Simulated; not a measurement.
# Ru2Sn2Eu, r2SCAN +U: a self-consistent calculation at fixed positions

Program: an electronic-structure code (development build), plane waves with its own PAW datasets. The cell is a known structure type with other elements put in, at an estimated volume. It was generated, and needn't be a real material.

## Input

Lengths are in Å, energies in eV and positions fractional. Keys for the starting density, mixing and convergence are left out.

```yaml
crystal:
  lattice:
    - [0.0, 4.53884085, 0.0]
    - [4.53884085, 0.0, 0.0]
    - [2.26941993, 2.26941993, -5.27757353]
  atoms:
    - { symbol: Ru, position: [0.75, 0.25, 0.5] }
    - { symbol: Ru, position: [0.25, 0.75, 0.5] }
    - { symbol: Sn, position: [0.38, 0.38, 0.24] }
    - { symbol: Sn, position: [0.62, 0.62, 0.76] }
    - { symbol: Eu, position: [0.0, 0.0, 0.0] }
kpoints:
  mp_grid: { grid: [4, 4, 4], shift: [0.0, 0.0, 0.5] }
magnetization:
  spin_polarized: false
scf:
  occupations: { method: fermi_dirac }
hamiltonian:
  pseudopotentials: { kind: paw }
  xc: r2scan
  hubbard:
    projectors: all-electron-ortho-atomic
    sites:
      - { species: Eu, l: f, u_eff: 5.75 }
      - { species: Ru, l: d, u_eff: 3.86 }
basis:
  ecutwfc: 500
```

## Result

- Free energy: -32624.9999 eV per cell, -6525.0000 eV per atom (its zero depends on the PAW datasets)
- Energy extrapolated to zero smearing: -32624.9537 eV per cell
- Valence electrons: 77
- k-points at the start of the run: 32 (the crystal's symmetry wasn't imposed)
- Spin: not polarised

Electrons near each atom are the smooth valence density's integral over a sphere (radii in Å: Ru 1.40, Sn 1.40, Eu 1.40). The spheres may overlap, only waves up to 11 Å⁻¹ are summed, and the values aren't ionic charges.

| Atom | Electrons |
|---|---|
| Ru 1 | 15.18 |
| Ru 2 | 15.18 |
| Sn 3 | 12.59 |
| Sn 4 | 12.59 |
| Eu 5 | 14.42 |

Eigenvalues of the Hubbard occupation matrices (for one spin):

- Ru 1 4d: 0.60 0.79 0.79 0.81 0.86
- Ru 2 4d: 0.60 0.79 0.79 0.81 0.86
- Eu 5 4f: 0.01 0.01 0.01 0.01 1.00 1.00 1.00

Long-wave Fourier components of the smooth valence density, as its integral over the cell times exp(-iG·r), in electrons:

| h k l | d, Å | Re | Im |
|---|---|---|---|
| 0 0 1 | 5.278 | -12.3 | 0.00 |
| 0 1 0 | 4.170 | -2.97 | 0.00 |
| 1 0 0 | 4.170 | -2.97 | 0.00 |
| 0 1 1 | 4.170 | -2.97 | 0.00 |
| 1 0 1 | 4.170 | -2.97 | 0.00 |
| 1 -1 0 | 3.209 | 6.56 | 0.00 |
| 1 1 1 | 3.209 | 6.56 | 0.00 |
| 0 1 -1 | 2.781 | 18.4 | 0.00 |
| 1 0 -1 | 2.781 | 18.4 | 0.00 |
| 0 1 2 | 2.781 | 18.4 | 0.00 |
| 1 0 2 | 2.781 | 18.4 | 0.00 |
| 1 1 0 | 2.742 | 27.4 | 0.00 |
| 1 -1 1 | 2.742 | 27.4 | 0.00 |
| 1 -1 -1 | 2.742 | 27.4 | 0.00 |

This state isn't known to be the ground state.
